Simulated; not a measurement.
# CsCdBr3, LC-ωPBE: a self-consistent calculation at fixed positions

Program: an electronic-structure code (development build), plane waves with its own PAW datasets. The cell is strained, with displaced atoms. It was generated, and needn't be a real material.

## Input

Lengths are in Å, energies in eV and positions fractional. Keys for the starting density, mixing and convergence are left out.

```yaml
crystal:
  lattice:
    - [5.269941, 0.000205, -4.8e-05]
    - [0.000205, 5.268735, 3.6e-05]
    - [-4.8e-05, 3.6e-05, 5.270453]
  atoms:
    - { symbol: Cs, position: [0.979995, 0.979957, 0.971502] }
    - { symbol: Cd, position: [0.428521, 0.489519, 0.483043] }
    - { symbol: Br, position: [0.050606, 0.516876, 0.486135] }
    - { symbol: Br, position: [0.429932, 0.012747, 0.503775] }
    - { symbol: Br, position: [0.476347, 0.482657, 0.072466] }
kpoints:
  mp_grid: { grid: [2, 2, 2], shift: [0, 0, 0] }
magnetization:
  spin_polarized: false
scf:
  occupations: { method: fermi_dirac }
hamiltonian:
  pseudopotentials: { kind: paw }
  xc: lc_wpbe
basis:
  ecutwfc: 420
```

## Result

The hybrid ran on the mesh above. Its free energy and density were then corrected to a 4×4×4 mesh, by adding the change that a PBE run showed between the two meshes.

- Free energy: -22275.6825 eV per cell, -4455.1365 eV per atom (its zero depends on the PAW datasets)
- Valence electrons: 50
- k-points at the start of the run: 8
- Spin: not polarised

Electrons near each atom are the smooth valence density's integral over a sphere (radii in Å: Cs 1.40, Cd 1.40, Br 1.40). The spheres may overlap, only waves up to 11 Å⁻¹ are summed, and the values aren't ionic charges.

| Atom | Electrons |
|---|---|
| Cs 1 | 6.69 |
| Cd 2 | 19.55 |
| Br 3 | 6.86 |
| Br 4 | 6.25 |
| Br 5 | 6.46 |

Long-wave Fourier components of the smooth valence density, as its integral over the cell times exp(-iG·r), in electrons:

| h k l | d, Å | Re | Im |
|---|---|---|---|
| 0 0 1 | 5.271 | -17.0 | -3.46 |
| 1 0 0 | 5.270 | -14.5 | -11.5 |
| 0 1 0 | 5.269 | -16.4 | -0.82 |
| 1 0 -1 | 3.727 | 15.0 | 5.95 |
| 1 0 1 | 3.727 | 12.8 | 13.1 |
| 0 1 1 | 3.726 | 15.1 | 5.62 |
| 0 1 -1 | 3.726 | 15.8 | -3.56 |
| 1 1 0 | 3.726 | 13.7 | 9.80 |
| 1 -1 0 | 3.726 | 14.8 | 4.68 |
| 1 1 -1 | 3.043 | -1.69 | -3.56 |
| 1 1 1 | 3.042 | 0.39 | -7.32 |
| 1 -1 -1 | 3.042 | -1.94 | -2.15 |
| 1 -1 1 | 3.042 | -0.57 | -6.08 |
| 0 0 2 | 2.635 | 19.7 | 1.87 |

This state isn't known to be the ground state.
